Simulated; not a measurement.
# Ag6Te4Rb2, PBE: a self-consistent calculation at fixed positions

Program: an electronic-structure code (development build), plane waves with its own PAW datasets. The cell matches entry 1510038 of the Crystallography Open Database, at 1.046 times its volume per atom.

## Input

Lengths are in Å, energies in eV and positions fractional. Keys for the starting density, mixing and convergence are left out.

```yaml
crystal:
  lattice:
    - [0.0, 4.686897, 0.0]
    - [8.905815, -2.343448, 0.0]
    - [3.641243, 0.0, -8.561601]
  atoms:
    - { symbol: Ag, position: [0.6925, 0.385, 0.542] }
    - { symbol: Ag, position: [0.3075, 0.615, 0.458] }
    - { symbol: Te, position: [0.5204, 0.0408, 0.7735] }
    - { symbol: Te, position: [0.4796, 0.9592, 0.2265] }
    - { symbol: Te, position: [0.2018, 0.4036, 0.2991] }
    - { symbol: Te, position: [0.7982, 0.5964, 0.7009] }
    - { symbol: Ag, position: [0.0622, 0.1244, 0.5922] }
    - { symbol: Ag, position: [0.9378, 0.8756, 0.4078] }
    - { symbol: Rb, position: [0.1347, 0.2694, 0.9535] }
    - { symbol: Rb, position: [0.8653, 0.7306, 0.0465] }
    - { symbol: Ag, position: [0.5878, 0.1756, 0.3745] }
    - { symbol: Ag, position: [0.4122, 0.8244, 0.6255] }
kpoints:
  mp_grid: { grid: [4, 3, 2], shift: [0.5, 0.5, 0.0] }
magnetization:
  spin_polarized: false
scf:
  occupations: { method: fermi_dirac }
  lower_state_search: "off"
hamiltonian:
  pseudopotentials: { kind: paw }
  xc: pbe
basis:
  ecutwfc: 420
```

## Result

- Free energy: -80002.5603 eV per cell, -6666.8800 eV per atom (its zero depends on the PAW datasets)
- Energy extrapolated to zero smearing: -80002.5589 eV per cell
- Valence electrons: 196
- k-points at the start of the run: 12
- Spin: not polarised

Electrons near each atom are the smooth valence density's integral over a sphere (radii in Å: Ag 1.40, Te 1.40, Rb 1.40). The spheres may overlap, only waves up to 11 Å⁻¹ are summed, and the values aren't ionic charges.

| Atom | Electrons |
|---|---|
| Ag 1 | 17.97 |
| Ag 2 | 17.97 |
| Te 3 | 14.13 |
| Te 4 | 14.13 |
| Te 5 | 14.09 |
| Te 6 | 14.09 |
| Ag 7 | 18.01 |
| Ag 8 | 18.01 |
| Rb 9 | 7.45 |
| Rb 10 | 7.45 |
| Ag 11 | 17.99 |
| Ag 12 | 17.99 |

Long-wave Fourier components of the smooth valence density, as its integral over the cell times exp(-iG·r), in electrons:

| h k l | d, Å | Re | Im |
|---|---|---|---|
| 0 0 1 | 8.562 | -79.5 | 0.00 |
| 0 1 0 | 8.195 | 17.1 | 0.00 |
| 0 1 1 | 7.586 | -3.73 | 0.00 |
| 0 1 -1 | 5.020 | 8.93 | 0.00 |
| 0 1 2 | 4.606 | -5.09 | 0.00 |
| 1 0 0 | 4.506 | -17.9 | 0.00 |
| 1 -1 0 | 4.506 | -17.9 | 0.00 |
| 0 2 1 | 4.433 | 22.6 | 0.00 |
| 0 0 2 | 4.281 | 5.45 | 0.00 |
| 1 0 1 | 4.177 | -5.15 | 0.00 |
| 1 -1 -1 | 4.177 | -5.15 | 0.00 |
| 0 2 0 | 4.098 | 3.94 | 0.00 |
| 1 0 -1 | 3.822 | 17.6 | 0.00 |
| 1 -1 1 | 3.822 | 17.6 | 0.00 |

This state isn't known to be the ground state.
